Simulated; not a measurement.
# Bi2O2, a composed functional: a self-consistent calculation at fixed positions

Program: an electronic-structure code (development build), plane waves with its own PAW datasets. The cell is a known structure type with other elements put in, at an estimated volume. It was generated, and needn't be a real material.

## Input

Lengths are in Å, energies in eV and positions fractional. Keys for the starting density, mixing and convergence are left out.

```yaml
crystal:
  lattice:
    - [3.982362, 0.0, 0.0]
    - [0.0, 3.982362, 0.0]
    - [0.0, 0.0, 5.032061]
  atoms:
    - { symbol: Bi, position: [0.0, 0.5, 0.2351] }
    - { symbol: Bi, position: [0.5, 0.0, 0.7649] }
    - { symbol: O, position: [0.0, 0.0, 0.0] }
    - { symbol: O, position: [0.5, 0.5, 0.0] }
kpoints:
  mp_grid: { grid: [5, 5, 4], shift: [0.0, 0.0, 0.0] }
magnetization:
  spin_polarized: false
scf:
  occupations: { method: tetrahedron }
  lower_state_search: "off"
hamiltonian:
  pseudopotentials: { kind: paw }
  xc: { exchange: r2scan, correlation: pbesol }
basis:
  ecutwfc: 500
```

## Result

- Free energy: -25988.7800 eV per cell, -6497.1950 eV per atom (its zero depends on the PAW datasets)
- Valence electrons: 42
- k-points at the start of the run: 18
- Spin: not polarised

Electrons near each atom are the smooth valence density's integral over a sphere (radii in Å: Bi 1.40, O 0.95). The spheres may overlap, only waves up to 11 Å⁻¹ are summed, and the values aren't ionic charges.

| Atom | Electrons |
|---|---|
| Bi 1 | 12.68 |
| Bi 2 | 12.68 |
| O 3 | 5.68 |
| O 4 | 5.68 |

Long-wave Fourier components of the smooth valence density, as its integral over the cell times exp(-iG·r), in electrons:

| h k l | d, Å | Re | Im |
|---|---|---|---|
| 0 0 1 | 5.032 | 13.0 | 0.00 |
| 0 1 1 | 3.123 | 0.00 | 16.3 |
| 0 1 -1 | 3.123 | 0.00 | -16.3 |
| 1 0 1 | 3.123 | 0.00 | -16.3 |
| 1 0 -1 | 3.123 | 0.00 | 16.3 |
| 1 1 0 | 2.816 | -6.01 | 0.00 |
| 1 -1 0 | 2.816 | -6.01 | 0.00 |
| 0 0 2 | 2.516 | -4.63 | 0.00 |
| 1 1 1 | 2.457 | 6.65 | 0.00 |
| 1 1 -1 | 2.457 | 6.65 | 0.00 |
| 1 -1 1 | 2.457 | 6.65 | 0.00 |
| 1 -1 -1 | 2.457 | 6.65 | 0.00 |
| 0 1 2 | 2.127 | 0.00 | 1.74 |
| 0 1 -2 | 2.127 | 0.00 | -1.74 |

This state isn't known to be the ground state.
